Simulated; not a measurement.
# Rh2Sn2Tm2, a composed functional: a self-consistent calculation at fixed positions

Program: an electronic-structure code (development build), plane waves with its own PAW datasets. The cell is a known structure type with other elements put in, at an estimated volume. It was generated, and needn't be a real material.

## Input

Lengths are in Å, energies in eV and positions fractional. Keys for the starting density, mixing and convergence are left out.

```yaml
crystal:
  lattice:
    - [4.520902, 0.0, 0.0]
    - [-2.260451, 3.915219, 0.0]
    - [0.0, 0.0, 7.089793]
  atoms:
    - { symbol: Rh, position: [0.6667, 0.3333, 0.30797] }
    - { symbol: Rh, position: [0.3334, 0.6667, 0.80797] }
    - { symbol: Sn, position: [0.6667, 0.3333, 0.72] }
    - { symbol: Sn, position: [0.3334, 0.6667, 0.22] }
    - { symbol: Tm, position: [0.0, 0.0, 0.0] }
    - { symbol: Tm, position: [0.0, 0.0, 0.5] }
kpoints:
  mp_grid: { grid: [5, 5, 3], shift: [0.0, 0.0, 0.0] }
magnetization:
  spin_polarized: false
scf:
  occupations: { method: fermi_dirac }
  lower_state_search: "off"
hamiltonian:
  pseudopotentials: { kind: paw }
  xc: { exchange: { b88: 0.77, rpw86: 0.23 }, correlation: vwn5 }
basis:
  ecutwfc: 420
```

## Result

- Free energy: -51241.9958 eV per cell, -8540.3326 eV per atom (its zero depends on the PAW datasets)
- Energy extrapolated to zero smearing: -51241.6134 eV per cell
- Valence electrons: 108
- k-points at the start of the run: 24
- Spin: not polarised

Electrons near each atom are the smooth valence density's integral over a sphere (radii in Å: Rh 1.40, Sn 1.40, Tm 1.40). The spheres may overlap, only waves up to 11 Å⁻¹ are summed, and the values aren't ionic charges.

| Atom | Electrons |
|---|---|
| Rh 1 | 16.36 |
| Rh 2 | 16.36 |
| Sn 3 | 12.53 |
| Sn 4 | 12.53 |
| Tm 5 | 20.98 |
| Tm 6 | 20.98 |

Long-wave Fourier components of the smooth valence density, as its integral over the cell times exp(-iG·r), in electrons:

| h k l | d, Å | Re | Im |
|---|---|---|---|
| 0 1 0 | 3.915 | 13.1 | 0.00 |
| 1 0 0 | 3.915 | 13.1 | 0.01 |
| 1 -1 0 | 3.915 | 13.1 | 0.01 |
| 0 0 2 | 3.545 | -1.12 | 9.44 |
| 0 1 1 | 3.427 | -3.83 | 10.4 |
| 0 1 -1 | 3.427 | 3.83 | 10.4 |
| 1 0 1 | 3.427 | 3.83 | -10.4 |
| 1 0 -1 | 3.427 | -3.83 | -10.4 |
| 1 -1 1 | 3.427 | -3.83 | 10.4 |
| 1 -1 -1 | 3.427 | 3.83 | 10.4 |
| 0 1 2 | 2.628 | 42.9 | -3.69 |
| 0 1 -2 | 2.628 | 42.9 | 3.69 |
| 1 0 2 | 2.628 | 42.9 | -3.69 |
| 1 0 -2 | 2.628 | 42.9 | 3.68 |

This state isn't known to be the ground state.
